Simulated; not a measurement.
# Pd3Gd3In3, PBE: a self-consistent calculation at fixed positions

Program: an electronic-structure code (development build), plane waves with its own PAW datasets. The cell is a known structure type with other elements put in, at an estimated volume. It was generated, and needn't be a real material.

## Input

Lengths are in Å, energies in eV and positions fractional. Keys for the starting density, mixing and convergence are left out.

```yaml
crystal:
  lattice:
    - [7.61145572, 0.0, 0.0]
    - [-3.80572786, 6.5917171, 0.0]
    - [0.0, 0.0, 3.8112583]
  atoms:
    - { symbol: Pd, position: [0.3333, 0.6667, 0.0], spin: 1.0 }
    - { symbol: Pd, position: [0.6667, 0.3333, 0.0], spin: -1.0 }
    - { symbol: Gd, position: [0.585, 0.0, 0.5], spin: 7.0 }
    - { symbol: Gd, position: [0.415, 0.415, 0.5], spin: -7.0 }
    - { symbol: Gd, position: [0.0, 0.585, 0.5], spin: 7.0 }
    - { symbol: Pd, position: [0.0, 0.0, 0.5], spin: -1.0 }
    - { symbol: In, position: [0.245, 0.0, 0.0] }
    - { symbol: In, position: [0.755, 0.755, 0.0] }
    - { symbol: In, position: [0.0, 0.245, 0.0] }
kpoints:
  mp_grid: { grid: [3, 3, 5], shift: [0.0, 0.0, 0.5] }
magnetization:
  spin_polarized: true
scf:
  occupations: { method: fermi_dirac }
hamiltonian:
  pseudopotentials: { kind: paw }
  xc: pbe
basis:
  ecutwfc: 420
```

## Result

- Free energy: -65715.8340 eV per cell, -7301.7593 eV per atom (its zero depends on the PAW datasets)
- Energy extrapolated to zero smearing: -65715.7426 eV per cell
- Valence electrons: 147
- k-points at the start of the run: 15
- Spin: collinear
- Total spin moment of the cell: about 7.2 μB

Electrons near each atom are the smooth valence density's integral over a sphere (radii in Å: Pd 1.40, Gd 1.40, In 1.40). The spheres may overlap, only waves up to 11 Å⁻¹ are summed, and the values aren't ionic charges. The spin moments are the program's own, from other spheres that don't overlap.

| Atom | Electrons | Spin moment, μB |
|---|---|---|
| Pd 1 | 17.37 | 0.00 |
| Pd 2 | 17.37 | 0.00 |
| Gd 3 | 15.75 | 6.96 |
| Gd 4 | 15.75 | -6.96 |
| Gd 5 | 15.75 | 6.96 |
| Pd 6 | 17.55 | 0.00 |
| In 7 | 11.65 | 0.00 |
| In 8 | 11.65 | 0.00 |
| In 9 | 11.65 | 0.00 |

Long-wave Fourier components of the smooth valence density, as its integral over the cell times exp(-iG·r), in electrons:

| h k l | d, Å | Re | Im |
|---|---|---|---|
| 0 1 0 | 6.592 | 0.81 | 0.00 |
| 1 0 0 | 6.592 | 0.81 | 0.00 |
| 1 -1 0 | 6.592 | 0.79 | 0.00 |
| 0 0 1 | 3.811 | 3.69 | 0.00 |
| 1 1 0 | 3.806 | 17.0 | 5.93 |
| 1 -2 0 | 3.806 | 17.0 | 5.92 |
| 2 -1 0 | 3.806 | 17.0 | -5.92 |
| 0 1 1 | 3.299 | -8.30 | 0.00 |
| 0 1 -1 | 3.299 | -8.30 | 0.00 |
| 1 0 1 | 3.299 | -8.30 | 0.00 |
| 1 0 -1 | 3.299 | -8.30 | 0.00 |
| 1 -1 1 | 3.299 | -8.32 | 0.00 |
| 1 -1 -1 | 3.299 | -8.32 | 0.00 |
| 0 2 0 | 3.296 | 13.9 | 0.00 |

This state isn't known to be the ground state.
